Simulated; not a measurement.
# TeO2Tb2, r2SCAN: a self-consistent calculation at fixed positions

Program: an electronic-structure code (development build), plane waves with its own PAW datasets. The cell is a slab in vacuum. It was generated, and needn't be a real material.

## Input

Lengths are in Å, energies in eV and positions fractional. Keys for the starting density, mixing and convergence are left out.

```yaml
crystal:
  lattice:
    - [3.905083, 0.0, 0.0]
    - [1.79128, -6.568844, 0.0]
    - [0.0, 0.0, 19.71773976]
  atoms:
    - { symbol: Te, position: [0.962857, 0.051398, 0.51015299], spin: 0.0 }
    - { symbol: O, position: [0.258041, 0.552185, 0.46868542], spin: 0.0 }
    - { symbol: O, position: [0.674049, 0.655657, 0.54938673], spin: 0.0 }
    - { symbol: Tb, position: [0.271556, 0.473434, 0.56891611], spin: 6.0 }
    - { symbol: Tb, position: [0.612498, 0.705146, 0.43108389], spin: 6.0 }
kpoints:
  mp_grid: { grid: [5, 3, 1], shift: [0.5, 0.5, 0.0] }
magnetization:
  spin_polarized: true
scf:
  occupations: { method: fermi_dirac }
hamiltonian:
  pseudopotentials: { kind: paw }
  xc: r2scan
efield:
  axis: 3
  dipole_correction: true
basis:
  ecutwfc: 500
```

## Result

- Free energy: -28050.5507 eV per cell, -5610.1101 eV per atom (its zero depends on the PAW datasets)
- Energy extrapolated to zero smearing: -28050.5078 eV per cell
- Valence electrons: 66
- k-points at the start of the run: 8
- Spin: collinear
- Total spin moment of the cell: about 11.9 μB

Electrons near each atom are the smooth valence density's integral over a sphere (radii in Å: Te 1.40, O 0.95, Tb 1.40). The spheres may overlap, only waves up to 11 Å⁻¹ are summed, and the values aren't ionic charges. The spin moments are the program's own, from other spheres that don't overlap.

| Atom | Electrons | Spin moment, μB |
|---|---|---|
| Te 1 | 14.05 | -0.19 |
| O 2 | 5.76 | -0.01 |
| O 3 | 5.63 | -0.01 |
| Tb 4 | 16.81 | 5.75 |
| Tb 5 | 16.74 | 5.71 |

Long-wave Fourier components of the smooth valence density, as its integral over the cell times exp(-iG·r), in electrons:

| h k l | d, Å | Re | Im |
|---|---|---|---|
| 0 0 1 | 19.718 | -61.3 | 1.66 |
| 0 0 2 | 9.859 | 48.7 | -3.17 |
| 0 0 3 | 6.573 | -31.4 | 4.24 |
| 0 1 0 | 6.569 | -15.9 | 15.2 |
| 0 1 1 | 6.232 | 20.4 | -17.4 |
| 0 1 -1 | 6.232 | 7.06 | -9.84 |
| 0 1 2 | 5.467 | -19.5 | 15.8 |
| 0 1 -2 | 5.467 | 3.86 | 2.82 |
| 0 0 4 | 4.929 | 13.6 | -4.65 |
| 0 1 3 | 4.646 | 13.6 | -10.8 |
| 0 1 -3 | 4.646 | -14.2 | 3.93 |
| 0 0 5 | 3.943 | 1.52 | 4.42 |
| 0 1 4 | 3.943 | -4.45 | 3.48 |
| 0 1 -4 | 3.943 | 21.9 | -8.82 |

This state isn't known to be the ground state. An open f shell has many self-consistent states, and a run often ends in a higher one.
